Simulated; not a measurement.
# Si2ZrCu2, r2SCAN: a self-consistent calculation at fixed positions

Program: an electronic-structure code (development build), plane waves with its own PAW datasets. The cell is a known structure type with other elements put in, then strained and with its atoms displaced. It was generated, and needn't be a real material.

## Input

Lengths are in Å, energies in eV and positions fractional. Keys for the starting density, mixing and convergence are left out.

```yaml
crystal:
  lattice:
    - [-0.043295, 3.800996, -0.031543]
    - [3.837726, -0.043295, 0.023288]
    - [1.868145, 1.918225, -4.839397]
  atoms:
    - { symbol: Si, position: [0.364788, 0.377148, 0.24301] }
    - { symbol: Si, position: [0.635511, 0.61545, 0.782545] }
    - { symbol: Zr, position: [0.984851, 0.952675, 0.021778] }
    - { symbol: Cu, position: [0.746752, 0.255197, 0.519484] }
    - { symbol: Cu, position: [0.262045, 0.813895, 0.487618] }
kpoints:
  mp_grid: { grid: [5, 5, 4], shift: [0.0, 0.0, 0.0] }
magnetization:
  spin_polarized: false
scf:
  occupations: { method: fermi_dirac }
  lower_state_search: "off"
hamiltonian:
  pseudopotentials: { kind: paw }
  xc: r2scan
basis:
  ecutwfc: 500
```

## Result

- Free energy: -18737.5463 eV per cell, -3747.5093 eV per atom (its zero depends on the PAW datasets)
- Energy extrapolated to zero smearing: -18737.5186 eV per cell
- Valence electrons: 58
- k-points at the start of the run: 51
- Spin: not polarised

Electrons near each atom are the smooth valence density's integral over a sphere (radii in Å: Si 1.40, Zr 1.40, Cu 1.40). The spheres may overlap, only waves up to 11 Å⁻¹ are summed, and the values aren't ionic charges.

| Atom | Electrons |
|---|---|
| Si 1 | 4.12 |
| Si 2 | 3.89 |
| Zr 3 | 9.99 |
| Cu 4 | 19.19 |
| Cu 5 | 19.24 |

Long-wave Fourier components of the smooth valence density, as its integral over the cell times exp(-iG·r), in electrons:

| h k l | d, Å | Re | Im |
|---|---|---|---|
| 0 0 1 | 4.835 | -24.4 | -0.52 |
| 0 1 0 | 3.581 | 9.94 | 0.81 |
| 1 0 1 | 3.556 | 2.67 | 0.02 |
| 0 1 1 | 3.552 | 1.85 | 1.94 |
| 1 0 0 | 3.517 | 3.31 | 0.72 |
| 1 -1 0 | 2.731 | -20.4 | -6.35 |
| 1 1 1 | 2.670 | -20.0 | 8.46 |
| 0 1 -1 | 2.482 | -2.59 | 3.46 |
| 1 0 2 | 2.478 | 8.90 | -1.16 |
| 0 1 2 | 2.454 | 4.55 | 0.17 |
| 1 0 -1 | 2.438 | 8.77 | 1.04 |
| 0 0 2 | 2.417 | 28.7 | -2.15 |
| 1 -1 1 | 2.398 | 29.0 | 2.75 |
| 1 -1 -1 | 2.357 | 29.2 | 5.12 |

This state isn't known to be the ground state.
